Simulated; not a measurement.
# N2Zn2Li2, a composed functional: a self-consistent calculation at fixed positions

Program: an electronic-structure code (development build), plane waves with its own PAW datasets. The cell is disordered. It was generated, and needn't be a real material.

## Input

Lengths are in Å, energies in eV and positions fractional. Keys for the starting density, mixing and convergence are left out.

```yaml
crystal:
  lattice:
    - [5.10209, 0.535123, 0.04538]
    - [0.379017, 3.378647, -0.08581]
    - [-0.546059, -0.524877, 3.752383]
  atoms:
    - { symbol: "N", position: [0.775517, 0.37185, 0.568174] }
    - { symbol: "N", position: [0.920865, 0.091942, 0.181015] }
    - { symbol: Zn, position: [0.996822, 0.822563, 0.671983] }
    - { symbol: Zn, position: [0.224586, 0.389213, 0.155167] }
    - { symbol: Li, position: [0.449183, 0.042132, 0.642234] }
    - { symbol: Li, position: [0.629075, 0.623213, 0.107261] }
kpoints:
  mp_grid: { grid: [4, 6, 5], shift: [0.0, 0.0, 0.0] }
magnetization:
  spin_polarized: false
scf:
  occupations: { method: fermi_dirac }
  lower_state_search: "off"
hamiltonian:
  pseudopotentials: { kind: paw }
  xc: { exchange: r2scan, correlation: pbesol }
basis:
  ecutwfc: 500
```

## Result

- Free energy: -7841.4312 eV per cell, -1306.9052 eV per atom (its zero depends on the PAW datasets)
- Energy extrapolated to zero smearing: -7841.4180 eV per cell
- Valence electrons: 40
- k-points at the start of the run: 62
- Spin: not polarised

Electrons near each atom are the smooth valence density's integral over a sphere (radii in Å: N 1.02, Zn 1.40, Li 1.40). The spheres may overlap, only waves up to 11 Å⁻¹ are summed, and the values aren't ionic charges.

| Atom | Electrons |
|---|---|
| N 1 | 4.75 |
| N 2 | 4.76 |
| Zn 3 | 11.81 |
| Zn 4 | 11.46 |
| Li 5 | 2.91 |
| Li 6 | 3.17 |

Long-wave Fourier components of the smooth valence density, as the integral over the cell of the density times exp(-iG·r), in electrons:

| h k l | d, Å | Re | Im |
|---|---|---|---|
| 1 0 0 | 4.979 | 12.6 | -2.62 |
| 0 0 1 | 3.743 | -0.69 | -1.07 |
| 0 1 0 | 3.284 | -2.05 | -1.50 |
| 1 0 -1 | 3.171 | 3.48 | -9.29 |
| 1 1 0 | 3.023 | 0.86 | 8.38 |
| 1 0 1 | 2.840 | -7.75 | -2.26 |
| 0 1 -1 | 2.676 | 5.86 | -10.6 |
| 1 1 -1 | 2.634 | -1.89 | -4.22 |
| 1 -1 0 | 2.526 | 6.76 | -0.44 |
| 2 0 0 | 2.489 | 0.40 | 0.49 |
| 0 1 1 | 2.303 | -12.6 | 3.02 |
| 2 1 0 | 2.199 | 13.1 | 15.7 |
| 2 0 -1 | 2.191 | -2.94 | -13.1 |
| 1 -1 1 | 2.152 | 17.7 | 4.69 |

This state isn't known to be the ground state.
